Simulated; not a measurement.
# Cr3Al12, PBE: a self-consistent calculation at fixed positions

Program: an electronic-structure code (development build), plane waves with its own PAW datasets. The cell is strained, with displaced atoms. It was generated, and needn't be a real material.

## Input

Lengths are in Å, energies in eV and positions fractional. Keys for the starting density, mixing and convergence are left out.

```yaml
crystal:
  lattice:
    - [5.185811, -0.009578, 0.012803]
    - [2.609074, -8.734551, 0.033227]
    - [0.911392, 0.013784, -5.069699]
  atoms:
    - { symbol: Cr, position: [0.231441, 0.282683, 0.215486] }
    - { symbol: Cr, position: [0.604936, 0.715472, 0.164736] }
    - { symbol: Al, position: [0.256255, 0.991753, 0.033781] }
    - { symbol: Cr, position: [0.817835, 0.987817, 0.837706] }
    - { symbol: Al, position: [0.62357, 0.002096, 0.409339] }
    - { symbol: Al, position: [0.847001, 0.239636, 0.014535] }
    - { symbol: Al, position: [0.045162, 0.767333, 0.084319] }
    - { symbol: Al, position: [0.496505, 0.216037, 0.668422] }
    - { symbol: Al, position: [0.704859, 0.750845, 0.660856] }
    - { symbol: Al, position: [0.016384, 0.150355, 0.543573] }
    - { symbol: Al, position: [0.161277, 0.841867, 0.563462] }
    - { symbol: Al, position: [0.851966, 0.468508, 0.409288] }
    - { symbol: Al, position: [0.312191, 0.575413, 0.434043] }
    - { symbol: Al, position: [0.984517, 0.516414, 0.947126] }
    - { symbol: Al, position: [0.472487, 0.514451, 0.979694] }
kpoints:
  mp_grid: { grid: [4, 2, 4], shift: [0.0, 0.5, 0.5] }
magnetization:
  spin_polarized: false
scf:
  occupations: { method: fermi_dirac }
  lower_state_search: "off"
hamiltonian:
  pseudopotentials: { kind: paw }
  xc: pbe
basis:
  ecutwfc: 420
```

## Result

- Free energy: -16581.3996 eV per cell, -1105.4266 eV per atom (its zero depends on the PAW datasets)
- Energy extrapolated to zero smearing: -16581.3027 eV per cell
- Valence electrons: 78
- k-points at the start of the run: 16
- Spin: not polarised

Electrons near each atom are the smooth valence density's integral over a sphere (radii in Å: Cr 1.40, Al 1.40). The spheres may overlap, only waves up to 11 Å⁻¹ are summed, and the values aren't ionic charges.

| Atom | Electrons |
|---|---|
| Cr 1 | 13.55 |
| Cr 2 | 13.76 |
| Al 3 | 2.16 |
| Cr 4 | 13.89 |
| Al 5 | 2.28 |
| Al 6 | 2.29 |
| Al 7 | 2.49 |
| Al 8 | 2.26 |
| Al 9 | 2.29 |
| Al 10 | 2.52 |
| Al 11 | 2.55 |
| Al 12 | 2.40 |
| Al 13 | 2.37 |
| Al 14 | 2.52 |
| Al 15 | 2.43 |

Long-wave Fourier components of the smooth valence density, as its integral over the cell times exp(-iG·r), in electrons:

| h k l | d, Å | Re | Im |
|---|---|---|---|
| 0 1 0 | 8.730 | 6.83 | 2.33 |
| 0 0 1 | 5.072 | 13.8 | -11.0 |
| 1 1 0 | 4.907 | -11.0 | 1.06 |
| 1 0 0 | 4.895 | -0.88 | 6.42 |
| 0 1 -1 | 4.397 | 4.13 | -11.1 |
| 0 1 1 | 4.374 | 0.87 | 18.2 |
| 0 2 0 | 4.365 | -8.34 | -0.07 |
| 1 0 1 | 3.863 | -14.3 | 14.9 |
| 1 1 1 | 3.861 | -18.4 | 17.1 |
| 1 2 0 | 3.847 | 15.2 | 17.9 |
| 1 -1 0 | 3.829 | 22.3 | 18.8 |
| 0 2 -1 | 3.318 | -0.16 | -23.8 |
| 0 2 1 | 3.298 | -1.78 | 23.4 |
| 1 -1 1 | 3.276 | 9.80 | -3.38 |

This state isn't known to be the ground state.
